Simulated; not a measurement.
# La2Al2S5, r2SCAN: a self-consistent calculation at fixed positions

Program: an electronic-structure code (development build), plane waves with its own PAW datasets. The cell is a crystal's, with a point defect. It was generated, and needn't be a real material.

## Input

Lengths are in Å, energies in eV and positions fractional. Keys for the starting density, mixing and convergence are left out.

```yaml
crystal:
  lattice:
    - [3.224199, 1.985074, 5.069972]
    - [-3.264104, 1.878009, 5.132278]
    - [-0.112674, -3.537208, 4.985878]
  atoms:
    - { symbol: La, position: [0.251284, 0.249206, 0.249167] }
    - { symbol: La, position: [0.747624, 0.748857, 0.760962] }
    - { symbol: Al, position: [0.000531, 0.003424, 0.998718] }
    - { symbol: Al, position: [0.493488, 0.497193, 0.504468] }
    - { symbol: S, position: [0.759587, 0.738638, 0.251409] }
    - { symbol: S, position: [0.729242, 0.253222, 0.767651] }
    - { symbol: S, position: [0.245726, 0.264971, 0.740975] }
    - { symbol: S, position: [0.752783, 0.242804, 0.258173] }
    - { symbol: S, position: [0.255425, 0.751297, 0.240233] }
kpoints:
  mp_grid: { grid: [4, 4, 4], shift: [0.5, 0.5, 0.5] }
magnetization:
  spin_polarized: false
scf:
  occupations: { method: cold, width: 0.0165 }
  lower_state_search: "off"
hamiltonian:
  pseudopotentials: { kind: paw }
  xc: r2scan
basis:
  ecutwfc: 500
```

## Result

- Free energy: -18151.8793 eV per cell, -2016.8755 eV per atom (its zero depends on the PAW datasets)
- Energy extrapolated to zero smearing: -18151.8793 eV per cell
- Valence electrons: 58
- k-points at the start of the run: 32
- Spin: not polarised

Electrons near each atom are the smooth valence density's integral over a sphere (radii in Å: La 1.40, Al 1.40, S 1.32). The spheres may overlap, only waves up to 11 Å⁻¹ are summed, and the values aren't ionic charges.

| Atom | Electrons |
|---|---|
| La 1 | 8.08 |
| La 2 | 8.08 |
| Al 3 | 2.81 |
| Al 4 | 2.91 |
| S 5 | 5.59 |
| S 6 | 5.66 |
| S 7 | 5.64 |
| S 8 | 5.64 |
| S 9 | 5.66 |

Long-wave Fourier components of the smooth valence density, as its integral over the cell times exp(-iG·r), in electrons:

| h k l | d, Å | Re | Im |
|---|---|---|---|
| 1 0 0 | 5.312 | -0.46 | 4.56 |
| 0 1 0 | 5.232 | -0.64 | -4.68 |
| 0 0 1 | 5.071 | 0.81 | -4.52 |
| 1 1 1 | 5.059 | -0.44 | -4.56 |
| 0 1 1 | 4.529 | 2.33 | 0.12 |
| 1 1 0 | 4.527 | -6.15 | 0.58 |
| 1 0 1 | 4.370 | -5.99 | -0.03 |
| 1 -1 0 | 3.242 | 6.98 | -0.24 |
| 1 0 -1 | 3.223 | 6.79 | 0.95 |
| 1 2 1 | 3.181 | 6.75 | -0.12 |
| 2 1 1 | 3.158 | 1.03 | -0.47 |
| 0 1 -1 | 3.130 | 1.00 | 0.77 |
| 1 1 2 | 3.055 | 6.16 | -0.03 |
| 1 -1 -1 | 2.781 | -0.10 | -2.39 |

This state isn't known to be the ground state.
